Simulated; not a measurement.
# DyC2S, PBE: a self-consistent calculation at fixed positions

Program: an electronic-structure code (development build), plane waves with its own PAW datasets. The cell is a known structure type with other elements put in, then strained and with its atoms displaced. It was generated, and needn't be a real material.

## Input

Lengths are in Å, energies in eV and positions fractional. Keys for the starting density, mixing and convergence are left out.

```yaml
crystal:
  lattice:
    - [-3.754427, -0.002872, 0.039457]
    - [-0.03524, -2.421727, 3.18345]
    - [-0.03161, 2.474388, 3.22274]
  atoms:
    - { symbol: Dy, position: [0.986557, 0.000763, 0.977375] }
    - { symbol: C, position: [0.50556, 0.146023, 0.450539] }
    - { symbol: C, position: [0.474259, 0.453164, 0.131218] }
    - { symbol: S, position: [0.511992, 0.640209, 0.629487] }
kpoints:
  mp_grid: { grid: [5, 5, 5], shift: [0.5, 0.5, 0.0] }
magnetization:
  spin_polarized: false
scf:
  occupations: { method: fermi_dirac }
  lower_state_search: "off"
hamiltonian:
  pseudopotentials: { kind: paw }
  xc: pbe
basis:
  ecutwfc: 420
```

## Result

- Free energy: -12002.9622 eV per cell, -3000.7405 eV per atom (its zero depends on the PAW datasets)
- Energy extrapolated to zero smearing: -12002.6141 eV per cell
- Valence electrons: 34
- k-points at the start of the run: 63
- Spin: not polarised

Electrons near each atom are the smooth valence density's integral over a sphere (radii in Å: Dy 1.40, C 1.06, S 1.32). The spheres may overlap, only waves up to 11 Å⁻¹ are summed, and the values aren't ionic charges.

| Atom | Electrons |
|---|---|
| Dy 1 | 17.88 |
| C 2 | 3.82 |
| C 3 | 3.81 |
| S 4 | 5.52 |

Long-wave Fourier components of the smooth valence density, as its integral over the cell times exp(-iG·r), in electrons:

| h k l | d, Å | Re | Im |
|---|---|---|---|
| 0 0 1 | 3.920 | 11.4 | 1.74 |
| 0 1 0 | 3.859 | 11.5 | -0.43 |
| 1 0 0 | 3.754 | 5.44 | 1.13 |
| 0 1 1 | 3.202 | 8.63 | 1.72 |
| 1 0 1 | 2.727 | 13.2 | 2.80 |
| 1 1 0 | 2.710 | 13.6 | 1.81 |
| 1 0 -1 | 2.696 | 14.0 | -1.66 |
| 1 -1 0 | 2.672 | 13.7 | 0.75 |
| 1 1 1 | 2.462 | 13.9 | 2.30 |
| 0 1 -1 | 2.448 | 10.9 | -1.63 |
| 1 -1 -1 | 2.411 | 13.4 | -0.10 |
| 1 1 -1 | 2.052 | 8.89 | -0.42 |
| 1 -1 1 | 2.049 | 9.12 | 2.22 |
| 0 1 2 | 1.969 | 9.67 | 3.61 |

This state isn't known to be the ground state.
